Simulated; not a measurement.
# Ba2YMoO6, LDA: a self-consistent calculation at fixed positions

Program: an electronic-structure code (development build), plane waves with its own PAW datasets. The cell is a known structure type with other elements put in, at an estimated volume. It was generated, and needn't be a real material.

## Input

Lengths are in Å, energies in eV and positions fractional. Keys for the starting density, mixing and convergence are left out.

```yaml
crystal:
  lattice:
    - [0.0, 4.187674, 4.187674]
    - [4.187674, 0.0, 4.187674]
    - [4.187674, 4.187674, 0.0]
  atoms:
    - { symbol: Ba, position: [0.25, 0.25, 0.25] }
    - { symbol: Ba, position: [0.75, 0.75, 0.75] }
    - { symbol: "Y", position: [0.0, 0.0, 0.0] }
    - { symbol: Mo, position: [0.5, 0.5, 0.5] }
    - { symbol: O, position: [0.72814, 0.27186, 0.27186] }
    - { symbol: O, position: [0.27186, 0.72814, 0.27186] }
    - { symbol: O, position: [0.27186, 0.72814, 0.72814] }
    - { symbol: O, position: [0.72814, 0.27186, 0.72814] }
    - { symbol: O, position: [0.27186, 0.27186, 0.72814] }
    - { symbol: O, position: [0.72814, 0.72814, 0.27186] }
kpoints:
  mp_grid: { grid: [4, 4, 4], shift: [0.0, 0.0, 0.0] }
magnetization:
  spin_polarized: false
scf:
  occupations: { method: cold, width: 0.1201 }
  lower_state_search: "off"
hamiltonian:
  pseudopotentials: { kind: paw }
  xc: lda
basis:
  ecutwfc: 420
```

## Result

- Free energy: -23493.2032 eV per cell, -2349.3203 eV per atom (its zero depends on the PAW datasets)
- Energy extrapolated to zero smearing: -23493.1972 eV per cell
- Valence electrons: 81
- k-points at the start of the run: 8
- Spin: not polarised

Electrons near each atom are the smooth valence density's integral over a sphere (radii in Å: Ba 1.40, Y 1.40, Mo 1.40, O 0.95). The spheres may overlap, only waves up to 11 Å⁻¹ are summed, and the values aren't ionic charges.

| Atom | Electrons |
|---|---|
| Ba 1 | 7.36 |
| Ba 2 | 7.36 |
| Y 3 | 9.13 |
| Mo 4 | 13.97 |
| O 5 | 5.71 |
| O 6 | 5.71 |
| O 7 | 5.71 |
| O 8 | 5.71 |
| O 9 | 5.71 |
| O 10 | 5.71 |

Long-wave Fourier components of the smooth valence density, as its integral over the cell times exp(-iG·r), in electrons:

| h k l | d, Å | Re | Im |
|---|---|---|---|
| 0 0 1 | 4.835 | -7.25 | 0.00 |
| 0 1 0 | 4.835 | -7.25 | 0.00 |
| 1 0 0 | 4.835 | -7.25 | 0.00 |
| 1 1 1 | 4.835 | -7.25 | 0.00 |
| 0 1 1 | 4.188 | 16.9 | 0.00 |
| 1 0 1 | 4.188 | 16.9 | 0.00 |
| 1 1 0 | 4.188 | 16.9 | 0.00 |
| 0 1 -1 | 2.961 | 11.0 | 0.00 |
| 1 0 -1 | 2.961 | 11.0 | 0.00 |
| 1 1 2 | 2.961 | 11.0 | 0.00 |
| 1 2 1 | 2.961 | 11.0 | 0.00 |
| 1 -1 0 | 2.961 | 11.0 | 0.00 |
| 2 1 1 | 2.961 | 11.0 | 0.00 |
| 0 1 2 | 2.525 | -0.92 | 0.00 |

This state isn't known to be the ground state.
